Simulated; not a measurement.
# Ho4O4Cl4, PBE: a self-consistent calculation at fixed positions

Program: an electronic-structure code (development build), plane waves with its own PAW datasets. The cell is a known structure type with other elements put in, then strained and with its atoms displaced. It was generated, and needn't be a real material.

## Input

Lengths are in Å, energies in eV and positions fractional. Keys for the starting density, mixing and convergence are left out.

```yaml
crystal:
  lattice:
    - [4.008109, -0.001832, -6.694107]
    - [0.100486, 4.137409, 0.060439]
    - [4.159344, 0.202804, 6.783441]
  atoms:
    - { symbol: Ho, position: [0.410773, 0.418416, 0.583296], spin: 4.0 }
    - { symbol: Ho, position: [0.892203, 0.440875, 0.078868], spin: 4.0 }
    - { symbol: Ho, position: [0.317038, 0.997867, 0.118305], spin: 4.0 }
    - { symbol: Ho, position: [0.825736, 0.956813, 0.651823], spin: 4.0 }
    - { symbol: O, position: [0.00197, 0.002537, 0.041651] }
    - { symbol: O, position: [0.505486, 0.956612, 0.500922] }
    - { symbol: O, position: [0.258571, 0.480849, 0.240332] }
    - { symbol: O, position: [0.729723, 0.504216, 0.727711] }
    - { symbol: Cl, position: [0.16431, 0.544098, 0.817864] }
    - { symbol: Cl, position: [0.679728, 0.492446, 0.341648] }
    - { symbol: Cl, position: [0.06916, 0.052229, 0.455103] }
    - { symbol: Cl, position: [0.571353, 0.023172, 0.887869] }
kpoints:
  mp_grid: { grid: [3, 4, 3], shift: [0.5, 0.0, 0.0] }
magnetization:
  spin_polarized: true
scf:
  occupations: { method: fermi_dirac }
hamiltonian:
  pseudopotentials: { kind: paw }
  xc: pbe
basis:
  ecutwfc: 420
```

## Result

- Free energy: -51886.6721 eV per cell, -4323.8893 eV per atom (its zero depends on the PAW datasets)
- Energy extrapolated to zero smearing: -51886.6260 eV per cell
- Valence electrons: 136
- k-points at the start of the run: 19
- Spin: collinear
- Total spin moment of the cell: about 16.0 μB

Electrons near each atom are the smooth valence density's integral over a sphere (radii in Å: Ho 1.40, O 0.95, Cl 1.28). The spheres may overlap, only waves up to 11 Å⁻¹ are summed, and the values aren't ionic charges. The spin moments are the program's own, from other spheres that don't overlap.

| Atom | Electrons | Spin moment, μB |
|---|---|---|
| Ho 1 | 18.79 | 3.82 |
| Ho 2 | 18.76 | 3.76 |
| Ho 3 | 18.68 | 3.77 |
| Ho 4 | 18.80 | 3.79 |
| O 5 | 5.68 | 0.08 |
| O 6 | 5.63 | 0.14 |
| O 7 | 5.59 | 0.15 |
| O 8 | 5.68 | 0.10 |
| Cl 9 | 6.25 | 0.01 |
| Cl 10 | 6.23 | 0.02 |
| Cl 11 | 6.24 | 0.02 |
| Cl 12 | 6.28 | 0.02 |

Long-wave Fourier components of the smooth valence density, as its integral over the cell times exp(-iG·r), in electrons:

| h k l | d, Å | Re | Im |
|---|---|---|---|
| 0 0 1 | 7.045 | 0.39 | 4.24 |
| 1 0 0 | 6.914 | -0.81 | 1.78 |
| 1 0 -1 | 6.735 | 39.7 | -0.67 |
| 0 1 0 | 4.132 | 2.26 | -9.55 |
| 1 0 1 | 4.079 | 1.27 | -8.77 |
| 1 0 -2 | 3.969 | 0.78 | -1.33 |
| 2 0 -1 | 3.899 | -6.76 | 1.96 |
| 0 1 1 | 3.656 | -2.06 | 1.46 |
| 1 1 0 | 3.589 | -2.41 | -0.45 |
| 1 -1 -1 | 3.569 | -18.2 | -33.5 |
| 0 0 2 | 3.522 | 11.2 | -44.7 |
| 1 -1 0 | 3.507 | 5.05 | -5.03 |
| 0 1 -1 | 3.479 | 5.96 | -2.53 |
| 1 1 -1 | 3.478 | 16.7 | -37.3 |

This state isn't known to be the ground state. An open f shell has many self-consistent states, and a run often ends in a higher one.
